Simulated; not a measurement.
# Al2S2O4Br5, r2SCAN: a self-consistent calculation at fixed positions

Program: an electronic-structure code (development build), plane waves with its own PAW datasets. The cell is a crystal's, with a point defect. It was generated, and needn't be a real material.

## Input

Lengths are in Å, energies in eV and positions fractional. Keys for the starting density, mixing and convergence are left out.

```yaml
crystal:
  lattice:
    - [6.414518, -0.031606, -0.026531]
    - [-2.547848, 7.132541, -0.043523]
    - [-2.341316, -1.468952, 7.818836]
  atoms:
    - { symbol: Al, position: [0.292321, 0.800951, 0.15371] }
    - { symbol: Al, position: [0.704835, 0.201106, 0.838143] }
    - { symbol: S, position: [0.394414, 0.764089, 0.774624] }
    - { symbol: S, position: [0.609262, 0.235017, 0.219119] }
    - { symbol: O, position: [0.391563, 0.773483, 0.963536] }
    - { symbol: O, position: [0.613948, 0.237285, 0.036032] }
    - { symbol: O, position: [0.581358, 0.935753, 0.774367] }
    - { symbol: O, position: [0.423144, 0.058594, 0.23137] }
    - { symbol: Br, position: [0.459352, 0.662581, 0.355702] }
    - { symbol: Br, position: [0.538777, 0.326577, 0.643565] }
    - { symbol: Br, position: [0.913227, 0.713732, 0.080598] }
    - { symbol: Br, position: [0.082939, 0.287875, 0.916491] }
    - { symbol: Br, position: [0.077045, 0.795015, 0.64065] }
kpoints:
  mp_grid: { grid: [3, 3, 3], shift: [0.5, 0.5, 0.0] }
magnetization:
  spin_polarized: false
scf:
  occupations: { method: gaussian, width: 0.0119 }
  lower_state_search: "off"
hamiltonian:
  pseudopotentials: { kind: paw }
  xc: r2scan
total_charge: -1
basis:
  ecutwfc: 500
```

## Result

- Free energy: -19133.3749 eV per cell, -1471.7981 eV per atom (its zero depends on the PAW datasets)
- Energy extrapolated to zero smearing: -19133.3749 eV per cell
- Valence electrons: 78
- k-points at the start of the run: 14
- Spin: not polarised

Electrons near each atom are the smooth valence density's integral over a sphere (radii in Å: Al 1.40, S 1.32, O 0.95, Br 1.40). The spheres may overlap, only waves up to 11 Å⁻¹ are summed, and the values aren't ionic charges.

| Atom | Electrons |
|---|---|
| Al 1 | 3.07 |
| Al 2 | 3.07 |
| S 3 | 7.55 |
| S 4 | 7.33 |
| O 5 | 5.91 |
| O 6 | 5.96 |
| O 7 | 6.08 |
| O 8 | 6.04 |
| Br 9 | 6.20 |
| Br 10 | 6.25 |
| Br 11 | 6.24 |
| Br 12 | 6.24 |
| Br 13 | 6.24 |

Long-wave Fourier components of the smooth valence density, as its integral over the cell times exp(-iG·r), in electrons:

| h k l | d, Å | Re | Im |
|---|---|---|---|
| 0 0 1 | 7.798 | 16.2 | 4.52 |
| 0 1 0 | 6.985 | 6.95 | 5.23 |
| 0 1 -1 | 5.790 | 7.63 | -4.53 |
| 1 0 0 | 5.687 | -22.6 | -1.96 |
| 1 -1 0 | 5.565 | -19.7 | -5.37 |
| 1 0 -1 | 5.558 | -1.41 | -1.83 |
| 1 -1 -1 | 4.948 | -0.15 | 3.57 |
| 0 1 1 | 4.764 | -1.15 | -1.78 |
| 1 -1 1 | 4.203 | -17.6 | 2.13 |
| 1 0 1 | 4.004 | 0.73 | 4.83 |
| 1 1 -1 | 3.926 | -6.26 | -3.85 |
| 0 0 2 | 3.899 | -6.66 | -3.76 |
| 1 0 -2 | 3.872 | 6.72 | 3.87 |
| 1 1 0 | 3.765 | 3.71 | 2.72 |

This state isn't known to be the ground state.
